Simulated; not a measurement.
# HoAu, r2SCAN: a self-consistent calculation at fixed positions

Program: an electronic-structure code (development build), plane waves with its own PAW datasets. The cell is a known structure type with other elements put in, at an estimated volume. It was generated, and needn't be a real material.

## Input

Lengths are in Å, energies in eV and positions fractional. Keys for the starting density, mixing and convergence are left out.

```yaml
crystal:
  lattice:
    - [3.431731, 0.0, 0.0]
    - [0.0, 3.431731, 0.0]
    - [0.0, 0.0, 3.431731]
  atoms:
    - { symbol: Ho, position: [0.5, 0.5, 0.5] }
    - { symbol: Au, position: [0.0, 0.0, 0.0] }
kpoints:
  mp_grid: { grid: [5, 5, 5], shift: [0.5, 0.5, 0.5] }
magnetization:
  spin_polarized: false
scf:
  occupations: { method: fermi_dirac }
  lower_state_search: standard
hamiltonian:
  pseudopotentials: { kind: paw }
  xc: r2scan
basis:
  ecutwfc: 500
```

## Result

- Free energy: -24493.1271 eV per cell, -12246.5635 eV per atom (its zero depends on the PAW datasets)
- Energy extrapolated to zero smearing: -24492.9401 eV per cell
- Valence electrons: 40
- k-points at the start of the run: 63 (the crystal's symmetry wasn't imposed)
- Spin: not polarised

Electrons near each atom are the smooth valence density's integral over a sphere (radii in Å: Ho 1.40, Au 1.40). The spheres may overlap, only waves up to 11 Å⁻¹ are summed, and the values aren't ionic charges.

| Atom | Electrons |
|---|---|
| Ho 1 | 19.08 |
| Au 2 | 18.06 |

Long-wave Fourier components of the smooth valence density, as its integral over the cell times exp(-iG·r), in electrons:

| h k l | d, Å | Re | Im |
|---|---|---|---|
| 0 0 1 | 3.432 | -1.68 | 0.00 |
| 0 1 0 | 3.432 | -1.68 | 0.00 |
| 1 0 0 | 3.432 | -1.68 | 0.00 |
| 0 1 1 | 2.427 | 20.8 | 0.00 |
| 0 1 -1 | 2.427 | 20.8 | 0.00 |
| 1 0 1 | 2.427 | 20.8 | 0.00 |
| 1 0 -1 | 2.427 | 20.8 | 0.00 |
| 1 1 0 | 2.427 | 20.8 | 0.00 |
| 1 -1 0 | 2.427 | 20.8 | 0.00 |
| 1 1 1 | 1.981 | -2.53 | 0.00 |
| 1 1 -1 | 1.981 | -2.53 | 0.00 |
| 1 -1 1 | 1.981 | -2.53 | 0.00 |
| 1 -1 -1 | 1.981 | -2.53 | 0.00 |
| 0 0 2 | 1.716 | 12.8 | 0.00 |

This state isn't known to be the ground state.
